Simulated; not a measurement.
# K2Sb2Al2O7, PBE: a self-consistent calculation at fixed positions

Program: an electronic-structure code (development build), plane waves with its own PAW datasets. The cell is strained, with displaced atoms. It was generated, and needn't be a real material.

## Input

Lengths are in Å, energies in eV and positions fractional. Keys for the starting density, mixing and convergence are left out.

```yaml
crystal:
  lattice:
    - [5.499958, -0.106834, 0.068975]
    - [-2.8425, 4.892914, 0.093658]
    - [0.098519, 0.211348, 8.109087]
  atoms:
    - { symbol: K, position: [0.35407, 0.66657, 0.589742] }
    - { symbol: K, position: [0.69068, 0.331164, 0.415893] }
    - { symbol: Sb, position: [0.34357, 0.674016, 0.154864] }
    - { symbol: Sb, position: [0.669002, 0.344934, 0.847731] }
    - { symbol: Al, position: [0.019034, 0.028231, 0.209813] }
    - { symbol: Al, position: [0.995494, 0.985131, 0.787423] }
    - { symbol: O, position: [0.131112, 0.820362, 0.293214] }
    - { symbol: O, position: [0.164064, 0.332346, 0.296892] }
    - { symbol: O, position: [0.671281, 0.824597, 0.29335] }
    - { symbol: O, position: [0.86373, 0.178988, 0.70433] }
    - { symbol: O, position: [0.371834, 0.189538, 0.72351] }
    - { symbol: O, position: [0.842287, 0.654773, 0.729255] }
    - { symbol: O, position: [0.989793, 0.015769, 0.995577] }
kpoints:
  mp_grid: { grid: [4, 4, 3], shift: [0.0, 0.5, 0.0] }
magnetization:
  spin_polarized: false
scf:
  occupations: { method: gaussian, width: 0.1255 }
  lower_state_search: "off"
hamiltonian:
  pseudopotentials: { kind: paw }
  xc: pbe
basis:
  ecutwfc: 420
```

## Result

- Free energy: -21099.6728 eV per cell, -1623.0518 eV per atom (its zero depends on the PAW datasets)
- Energy extrapolated to zero smearing: -21099.6728 eV per cell
- Valence electrons: 96
- k-points at the start of the run: 24
- Spin: not polarised

Electrons near each atom are the smooth valence density's integral over a sphere (radii in Å: K 1.40, Sb 1.40, Al 1.40, O 0.95). The spheres may overlap, only waves up to 11 Å⁻¹ are summed, and the values aren't ionic charges.

| Atom | Electrons |
|---|---|
| K 1 | 7.85 |
| K 2 | 7.86 |
| Sb 3 | 13.40 |
| Sb 4 | 14.29 |
| Al 5 | 5.02 |
| Al 6 | 4.79 |
| O 7 | 5.76 |
| O 8 | 5.83 |
| O 9 | 5.80 |
| O 10 | 5.76 |
| O 11 | 5.91 |
| O 12 | 5.99 |
| O 13 | 5.83 |

Long-wave Fourier components of the smooth valence density, as the integral over the cell of the density times exp(-iG·r), in electrons:

| h k l | d, Å | Re | Im |
|---|---|---|---|
| 0 0 1 | 8.099 | 0.43 | 0.57 |
| 1 -1 0 | 4.860 | -3.59 | 0.92 |
| 0 1 0 | 4.832 | -6.80 | -0.52 |
| 1 0 0 | 4.698 | -3.54 | 2.58 |
| 0 1 1 | 4.250 | 23.3 | -1.42 |
| 1 -1 -1 | 4.174 | -14.4 | -1.13 |
| 1 -1 1 | 4.161 | 23.5 | -1.42 |
| 1 0 1 | 4.152 | -14.8 | -1.26 |
| 0 1 -1 | 4.055 | -15.2 | 1.81 |
| 0 0 2 | 4.049 | -25.8 | 2.65 |
| 1 0 -1 | 3.981 | 20.2 | 1.05 |
| 0 1 2 | 3.188 | 20.2 | -1.74 |
| 1 0 2 | 3.143 | -19.2 | 2.86 |
| 1 -1 -2 | 3.117 | -21.4 | 1.20 |

This state isn't known to be the ground state.
